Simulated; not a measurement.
# Na3O8Co2Ge2, a composed functional: a self-consistent calculation at fixed positions

Program: an electronic-structure code (development build), plane waves with its own PAW datasets. The cell is a crystal's, with a point defect. It was generated, and needn't be a real material.

## Input

Lengths are in Å, energies in eV and positions fractional. Keys for the starting density, mixing and convergence are left out.

```yaml
crystal:
  lattice:
    - [5.305019, 0.016775, -0.003328]
    - [0.021584, 7.146808, 0.0005]
    - [-0.003501, 0.00039, 5.613125]
  atoms:
    - { symbol: Na, position: [0.48296, 0.249812, 0.317412] }
    - { symbol: Na, position: [0.981798, 0.753974, 0.687231] }
    - { symbol: O, position: [0.923321, 0.222194, 0.384755] }
    - { symbol: O, position: [0.430798, 0.720418, 0.615964] }
    - { symbol: O, position: [0.423099, 0.549486, 0.154771] }
    - { symbol: O, position: [0.923867, 0.040999, 0.841278] }
    - { symbol: O, position: [0.363492, 0.951953, 0.201385] }
    - { symbol: O, position: [0.86892, 0.451, 0.78906] }
    - { symbol: Na, position: [0.500412, 0.979856, 0.810738] }
    - { symbol: Co, position: [0.009711, 0.002389, 0.182846] }
    - { symbol: Co, position: [0.509207, 0.504534, 0.810559] }
    - { symbol: O, position: [0.819797, 0.775976, 0.289753] }
    - { symbol: O, position: [0.335527, 0.269516, 0.702997] }
    - { symbol: Ge, position: [0.99832, 0.245715, 0.68985] }
    - { symbol: Ge, position: [0.507294, 0.743795, 0.321741] }
kpoints:
  mp_grid: { grid: [4, 3, 3], shift: [0.5, 0.5, 0.0] }
magnetization:
  spin_polarized: false
scf:
  occupations: { method: fermi_dirac }
  lower_state_search: "off"
hamiltonian:
  pseudopotentials: { kind: paw }
  xc: { exchange: { pbe: 0.7, slater: 0.3 }, correlation: pbe }
basis:
  ecutwfc: 420
```

## Result

- Free energy: -27637.3971 eV per cell, -1842.4931 eV per atom (its zero depends on the PAW datasets)
- Energy extrapolated to zero smearing: -27637.0185 eV per cell
- Valence electrons: 137
- k-points at the start of the run: 18
- Spin: not polarised

Electrons near each atom are the smooth valence density's integral over a sphere (radii in Å: Na 1.40, O 0.95, Co 1.39, Ge 1.40). The spheres may overlap, only waves up to 11 Å⁻¹ are summed, and the values aren't ionic charges.

| Atom | Electrons |
|---|---|
| Na 1 | 8.38 |
| Na 2 | 8.39 |
| O 3 | 5.65 |
| O 4 | 5.77 |
| O 5 | 5.68 |
| O 6 | 5.73 |
| O 7 | 5.69 |
| O 8 | 5.71 |
| Na 9 | 8.49 |
| Co 10 | 16.76 |
| Co 11 | 16.73 |
| O 12 | 5.73 |
| O 13 | 5.67 |
| Ge 14 | 15.08 |
| Ge 15 | 15.37 |

Long-wave Fourier components of the smooth valence density, as its integral over the cell times exp(-iG·r), in electrons:

| h k l | d, Å | Re | Im |
|---|---|---|---|
| 0 1 0 | 7.147 | 8.47 | 1.45 |
| 0 0 1 | 5.613 | -3.34 | 8.09 |
| 1 0 0 | 5.305 | -8.25 | 1.05 |
| 0 1 1 | 4.415 | 17.6 | -22.2 |
| 0 1 -1 | 4.414 | -10.4 | 23.0 |
| 1 1 0 | 4.272 | 23.5 | -20.3 |
| 1 -1 0 | 4.247 | 29.5 | 15.6 |
| 1 0 -1 | 3.858 | 0.98 | -4.67 |
| 1 0 1 | 3.853 | -3.44 | 3.36 |
| 0 2 0 | 3.573 | -3.29 | -0.77 |
| 1 1 -1 | 3.401 | 9.19 | 9.93 |
| 1 1 1 | 3.398 | 10.9 | -1.37 |
| 1 -1 -1 | 3.389 | 8.40 | 0.28 |
| 1 -1 1 | 3.385 | 6.84 | -12.9 |

This state isn't known to be the ground state.
